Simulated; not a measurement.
# Sn4Co4Cr4, a composed functional +U: a self-consistent calculation at fixed positions

Program: an electronic-structure code (development build), plane waves with its own PAW datasets. The cell is a known structure type with other elements put in, then strained and with its atoms displaced. It was generated, and needn't be a real material.

## Input

Lengths are in Å, energies in eV and positions fractional. Keys for the starting density, mixing and convergence are left out.

```yaml
crystal:
  lattice:
    - [6.691261, 3.598128, 0.002475]
    - [-2.320439, 3.754045, 0.013287]
    - [-0.006797, 0.015366, 5.410082]
  atoms:
    - { symbol: Sn, position: [0.144638, 0.460107, 0.751368] }
    - { symbol: Sn, position: [0.65461, 0.996441, 0.764835] }
    - { symbol: Sn, position: [0.334785, 0.020739, 0.241849] }
    - { symbol: Sn, position: [0.829884, 0.506836, 0.236319] }
    - { symbol: Co, position: [0.148497, 0.546905, 0.203839], spin: 3.0 }
    - { symbol: Co, position: [0.68082, 0.927721, 0.226517], spin: 3.0 }
    - { symbol: Co, position: [0.303781, 0.990832, 0.760414], spin: 3.0 }
    - { symbol: Co, position: [0.829022, 0.501606, 0.757684], spin: 3.0 }
    - { symbol: Cr, position: [0.967661, 0.981004, 0.988212], spin: 3.0 }
    - { symbol: Cr, position: [0.521893, 0.527112, 0.000662], spin: 3.0 }
    - { symbol: Cr, position: [0.999245, 0.988805, 0.488055], spin: 3.0 }
    - { symbol: Cr, position: [0.472209, 0.519121, 0.473536], spin: 3.0 }
kpoints:
  mp_grid: { grid: [3, 4, 4], shift: [0.0, 0.5, 0.0] }
magnetization:
  spin_polarized: true
scf:
  occupations: { method: methfessel_paxton, width: 0.1201 }
hamiltonian:
  pseudopotentials: { kind: paw }
  xc: { exchange: pbe, correlation: pbe }
  hubbard:
    sites:
      - { species: Co, l: d, u_eff: 4.2 }
      - { species: Cr, l: d, u_eff: 1.88 }
    projectors: all-electron-ortho-atomic
basis:
  ecutwfc: 420
```

## Result

- Free energy: -58094.4778 eV per cell, -4841.2065 eV per atom (its zero depends on the PAW datasets)
- Energy extrapolated to zero smearing: -58094.4781 eV per cell
- Valence electrons: 180
- k-points at the start of the run: 24
- Spin: collinear
- Total spin moment of the cell: about 3.1 μB

Electrons near each atom are the smooth valence density's integral over a sphere (radii in Å: Sn 1.40, Co 1.39, Cr 1.40). The spheres may overlap, only waves up to 11 Å⁻¹ are summed, and the values aren't ionic charges. The spin moments are the program's own, from other spheres that don't overlap.

| Atom | Electrons | Spin moment, μB |
|---|---|---|
| Sn 1 | 12.68 | 0.01 |
| Sn 2 | 12.64 | -0.01 |
| Sn 3 | 12.54 | 0.00 |
| Sn 4 | 12.79 | 0.00 |
| Co 5 | 16.80 | 1.70 |
| Co 6 | 17.07 | 1.59 |
| Co 7 | 16.70 | -1.67 |
| Co 8 | 16.85 | 1.71 |
| Cr 9 | 13.50 | 3.24 |
| Cr 10 | 13.47 | 3.24 |
| Cr 11 | 13.29 | -3.53 |
| Cr 12 | 13.23 | -3.44 |

Long-wave Fourier components of the smooth valence density, as its integral over the cell times exp(-iG·r), in electrons:

| h k l | d, Å | Re | Im |
|---|---|---|---|
| 1 0 0 | 7.583 | 5.50 | 3.52 |
| 0 0 1 | 5.410 | 11.3 | -1.34 |
| 1 0 1 | 4.406 | 2.92 | 7.82 |
| 0 1 0 | 4.405 | -0.45 | 13.9 |
| 1 0 -1 | 4.402 | -1.31 | 2.55 |
| 1 -1 0 | 3.913 | 2.38 | 0.13 |
| 2 0 0 | 3.792 | -6.37 | -0.27 |
| 1 1 0 | 3.713 | -8.59 | -4.24 |
| 0 1 1 | 3.426 | 8.83 | 5.41 |
| 0 1 -1 | 3.406 | -11.5 | 0.72 |
| 1 -1 -1 | 3.178 | -17.5 | 5.37 |
| 1 -1 1 | 3.163 | 9.55 | -2.43 |
| 2 0 1 | 3.106 | -14.2 | -9.31 |
| 2 0 -1 | 3.104 | 4.99 | -2.54 |

This state isn't known to be the ground state.
